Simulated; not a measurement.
# Tl3Pd3Gd2Er, r2SCAN: a self-consistent calculation at fixed positions

Program: an electronic-structure code (development build), plane waves with its own PAW datasets. The cell is a crystal's, with a point defect. It was generated, and needn't be a real material.

## Input

Lengths are in Å, energies in eV and positions fractional. Keys for the starting density, mixing and convergence are left out.

```yaml
crystal:
  lattice:
    - [3.94031, 6.923185, 0.051201]
    - [-3.735465, 6.804917, 0.072616]
    - [-0.010498, 0.035043, 3.627184]
  atoms:
    - { symbol: Tl, position: [0.255178, 0.759637, 0.003916] }
    - { symbol: Tl, position: [0.762111, 0.996147, 0.986797] }
    - { symbol: Tl, position: [0.992697, 0.255191, 0.008397] }
    - { symbol: Pd, position: [0.002768, 0.01039, 0.497913] }
    - { symbol: Pd, position: [0.325052, 0.338719, 0.007528] }
    - { symbol: Pd, position: [0.663081, 0.668525, 0.012602] }
    - { symbol: Gd, position: [0.587377, 0.424957, 0.49591] }
    - { symbol: Gd, position: [0.427915, 0.986683, 0.516372] }
    - { symbol: Er, position: [0.993863, 0.593997, 0.512529] }
kpoints:
  mp_grid: { grid: [3, 3, 5], shift: [0.5, 0.5, 0.0] }
magnetization:
  spin_polarized: false
scf:
  occupations: { method: fermi_dirac }
  lower_state_search: standard
hamiltonian:
  pseudopotentials: { kind: paw }
  xc: r2scan
basis:
  ecutwfc: 500
```

## Result

- Free energy: -86111.6241 eV per cell, -9567.9582 eV per atom (its zero depends on the PAW datasets)
- Energy extrapolated to zero smearing: -86111.2914 eV per cell
- Valence electrons: 151
- k-points at the start of the run: 23
- Spin: not polarised

Electrons near each atom are the smooth valence density's integral over a sphere (radii in Å: Tl 1.40, Pd 1.40, Gd 1.40, Er 1.40). The spheres may overlap, only waves up to 11 Å⁻¹ are summed, and the values aren't ionic charges.

| Atom | Electrons |
|---|---|
| Tl 1 | 11.54 |
| Tl 2 | 11.52 |
| Tl 3 | 11.56 |
| Pd 4 | 17.65 |
| Pd 5 | 17.35 |
| Pd 6 | 17.48 |
| Gd 7 | 15.91 |
| Gd 8 | 15.92 |
| Er 9 | 20.00 |

Long-wave Fourier components of the smooth valence density, as its integral over the cell times exp(-iG·r), in electrons:

| h k l | d, Å | Re | Im |
|---|---|---|---|
| 1 1 0 | 6.861 | -2.94 | -1.55 |
| 1 0 0 | 6.785 | 4.33 | 1.69 |
| 0 1 0 | 6.612 | -3.61 | 4.75 |
| 2 1 0 | 3.982 | 14.3 | 10.0 |
| 1 2 0 | 3.877 | 19.0 | -12.1 |
| 1 -1 0 | 3.837 | 14.0 | -5.67 |
| 0 0 1 | 3.627 | -2.20 | 0.40 |
| 2 2 0 | 3.430 | 16.2 | -8.96 |
| 2 0 0 | 3.393 | 19.6 | 1.00 |
| 0 2 0 | 3.306 | 16.5 | -2.43 |
| 1 1 1 | 3.232 | -7.05 | -3.07 |
| 1 0 1 | 3.204 | -12.1 | -0.81 |
| 0 1 1 | 3.199 | -6.60 | -1.39 |
| 1 0 -1 | 3.193 | -12.4 | -2.18 |

This state isn't known to be the ground state.
